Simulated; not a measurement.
# LuNaSe2, PBE: a self-consistent calculation at fixed positions

Program: an electronic-structure code (development build), plane waves with its own PAW datasets. The cell is a known structure type with other elements put in, at an estimated volume. It was generated, and needn't be a real material.

## Input

Lengths are in Å, energies in eV and positions fractional. Keys for the starting density, mixing and convergence are left out.

```yaml
crystal:
  lattice:
    - [4.056031, 0.0, 0.0]
    - [-2.028016, 3.512628, 0.0]
    - [0.0, -2.341749, 6.897484]
  atoms:
    - { symbol: Lu, position: [0.5, 0.0, 0.5] }
    - { symbol: Na, position: [0.0, 0.0, 0.0] }
    - { symbol: Se, position: [0.24146, 0.48292, 0.72438] }
    - { symbol: Se, position: [0.75854, 0.51708, 0.27562] }
kpoints:
  mp_grid: { grid: [5, 5, 3], shift: [0.0, 0.0, 0.5] }
magnetization:
  spin_polarized: false
scf:
  occupations: { method: cold, width: 0.1373 }
  lower_state_search: "off"
hamiltonian:
  pseudopotentials: { kind: paw }
  xc: pbe
basis:
  ecutwfc: 420
```

## Result

- Free energy: -27163.6189 eV per cell, -6790.9047 eV per atom (its zero depends on the PAW datasets)
- Energy extrapolated to zero smearing: -27163.6189 eV per cell
- Valence electrons: 66
- k-points at the start of the run: 24
- Spin: not polarised

Electrons near each atom are the smooth valence density's integral over a sphere (radii in Å: Lu 1.40, Na 1.40, Se 1.40). The spheres may overlap, only waves up to 11 Å⁻¹ are summed, and the values aren't ionic charges.

| Atom | Electrons |
|---|---|
| Lu 1 | 22.80 |
| Na 2 | 8.25 |
| Se 3 | 15.16 |
| Se 4 | 15.16 |

Long-wave Fourier components of the smooth valence density, as its integral over the cell times exp(-iG·r), in electrons:

| h k l | d, Å | Re | Im |
|---|---|---|---|
| 0 0 1 | 6.897 | -19.3 | 0.00 |
| 0 1 -1 | 3.463 | -10.2 | 0.00 |
| 1 0 0 | 3.463 | -10.2 | 0.00 |
| 1 -1 0 | 3.463 | -10.2 | 0.00 |
| 0 0 2 | 3.449 | 2.87 | 0.00 |
| 0 1 0 | 3.326 | 1.82 | 0.00 |
| 1 0 -1 | 3.326 | 1.82 | 0.00 |
| 1 -1 1 | 3.326 | 1.82 | 0.00 |
| 0 1 -2 | 2.906 | 44.3 | 0.00 |
| 1 0 1 | 2.906 | 44.3 | 0.00 |
| 1 -1 -1 | 2.906 | 44.3 | 0.00 |
| 0 1 1 | 2.678 | -4.29 | 0.00 |
| 1 0 -2 | 2.678 | -4.29 | 0.00 |
| 1 -1 2 | 2.678 | -4.29 | 0.00 |

This state isn't known to be the ground state.
